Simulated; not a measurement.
# Mg2Sb2Eu, PBE0: a self-consistent calculation at fixed positions

Program: an electronic-structure code (development build), plane waves with its own PAW datasets. The cell matches entry 7222675 of the Crystallography Open Database, at 1.038 times its volume per atom.

## Input

Lengths are in Å, energies in eV and positions fractional. Keys for the starting density, mixing and convergence are left out.

```yaml
crystal:
  lattice:
    - [4.75335743, 0.0, 0.0]
    - [-2.37667872, 4.11652903, 0.0]
    - [0.0, 0.0, 7.82000698]
  atoms:
    - { symbol: Mg, position: [0.3333, 0.6667, 0.6308] }
    - { symbol: Mg, position: [0.6667, 0.3333, 0.3692] }
    - { symbol: Sb, position: [0.6667, 0.3333, 0.7471] }
    - { symbol: Sb, position: [0.3333, 0.6667, 0.2529] }
    - { symbol: Eu, position: [0.0, 0.0, 0.0], spin: 7.0 }
kpoints:
  mp_grid: { grid: [5, 5, 3], shift: [0, 0, 0] }
magnetization:
  spin_polarized: true
scf:
  occupations: { method: fermi_dirac }
hamiltonian:
  pseudopotentials: { kind: paw }
  xc: pbe0
basis:
  ecutwfc: 420
```

## Result

- Free energy: -25595.9450 eV per cell, -5119.1890 eV per atom (its zero depends on the PAW datasets)
- Energy extrapolated to zero smearing: -25595.9450 eV per cell
- Valence electrons: 67
- k-points at the start of the run: 24
- Spin: collinear
- Total spin moment of the cell: about 7.0 μB

Electrons near each atom are the smooth valence density's integral over a sphere (radii in Å: Mg 1.40, Sb 1.40, Eu 1.40). The spheres may overlap, only waves up to 11 Å⁻¹ are summed, and the values aren't ionic charges. The spin moments are the program's own, from other spheres that don't overlap.

| Atom | Electrons | Spin moment, μB |
|---|---|---|
| Mg 1 | 8.83 | -0.01 |
| Mg 2 | 8.83 | -0.01 |
| Sb 3 | 13.26 | -0.02 |
| Sb 4 | 13.26 | -0.02 |
| Eu 5 | 14.79 | 6.96 |

Long-wave Fourier components of the smooth valence density, as its integral over the cell times exp(-iG·r), in electrons:

| h k l | d, Å | Re | Im |
|---|---|---|---|
| 0 0 1 | 7.820 | 2.15 | 0.00 |
| 0 1 0 | 4.117 | -6.97 | 0.00 |
| 1 0 0 | 4.117 | -6.97 | 0.00 |
| 1 -1 0 | 4.117 | -6.99 | 0.00 |
| 0 0 2 | 3.910 | -11.0 | 0.00 |
| 0 1 1 | 3.643 | 24.9 | 0.00 |
| 0 1 -1 | 3.643 | 8.42 | 0.00 |
| 1 0 1 | 3.643 | 8.42 | 0.00 |
| 1 0 -1 | 3.643 | 24.9 | 0.00 |
| 1 -1 1 | 3.643 | 24.9 | 0.00 |
| 1 -1 -1 | 3.643 | 8.43 | 0.00 |
| 0 1 2 | 2.835 | 29.6 | 0.00 |
| 0 1 -2 | 2.835 | 6.94 | 0.00 |
| 1 0 2 | 2.835 | 6.94 | 0.00 |

This state isn't known to be the ground state.
